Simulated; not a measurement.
# Se2LiV, r2SCAN with spin-orbit coupling: a self-consistent calculation at fixed positions

Program: an electronic-structure code (development build), plane waves with its own PAW datasets. The cell is a known structure type with other elements put in, then strained and with its atoms displaced. It was generated, and needn't be a real material.

## Input

Lengths are in Å, energies in eV and positions fractional. Keys for the starting density, mixing and convergence are left out.

```yaml
crystal:
  lattice:
    - [3.444401, -0.022604, 0.025048]
    - [-1.741776, 3.075914, 0.002812]
    - [0.045484, 0.032157, 6.417352]
  atoms:
    - { symbol: Se, position: [0.284839, 0.61508, 0.241342] }
    - { symbol: Se, position: [0.680723, 0.385039, 0.79836] }
    - { symbol: Li, position: [0.987439, 0.955856, 0.496639] }
    - { symbol: V, position: [0.026309, 0.908776, 0.023766] }
kpoints:
  mp_grid: { grid: [6, 6, 3], shift: [0.5, 0.0, 0.0] }
magnetization:
  noncollinear: true
  spin_orbit: true
scf:
  occupations: { method: fermi_dirac }
hamiltonian:
  pseudopotentials: { kind: paw_fr }
  xc: r2scan
basis:
  ecutwfc: 500
```

## Result

- Free energy: -14073.8858 eV per cell, -3518.4715 eV per atom (its zero depends on the PAW datasets)
- Energy extrapolated to zero smearing: -14073.8479 eV per cell
- Valence electrons: 48
- k-points at the start of the run: 54
- Spin: spinor wavefunctions, with every site's spin moment under 0.01 μB

Electrons near each atom are the smooth valence density's integral over a sphere (radii in Å: Se 1.40, Li 1.40, V 1.40). The spheres may overlap, only waves up to 11 Å⁻¹ are summed, and the values aren't ionic charges.

| Atom | Electrons |
|---|---|
| Se 1 | 15.40 |
| Se 2 | 15.34 |
| Li 3 | 2.76 |
| V 4 | 12.65 |

Long-wave Fourier components of the smooth valence density, as the integral over the cell of the density times exp(-iG·r), in electrons:

| h k l | d, Å | Re | Im |
|---|---|---|---|
| 0 0 1 | 6.417 | 14.0 | -2.42 |
| 0 0 2 | 3.208 | -10.5 | 2.81 |
| 0 1 0 | 3.064 | -7.76 | 5.20 |
| 1 -1 0 | 3.019 | -0.44 | -7.01 |
| 1 0 0 | 2.986 | 3.10 | -1.99 |
| 0 1 1 | 2.776 | 16.1 | 1.42 |
| 0 1 -1 | 2.754 | -11.9 | 2.81 |
| 1 -1 1 | 2.740 | 20.4 | -6.10 |
| 1 0 1 | 2.725 | -14.6 | -2.27 |
| 1 -1 -1 | 2.724 | -14.7 | -8.62 |
| 1 0 -1 | 2.689 | 23.2 | 3.87 |
| 0 1 2 | 2.227 | 23.2 | -1.74 |
| 1 -1 2 | 2.207 | 16.4 | -7.34 |
| 1 0 2 | 2.205 | 6.67 | -2.56 |

A later search on this cell and these settings reached a state 118 meV per atom lower, so the state above isn't the ground state.
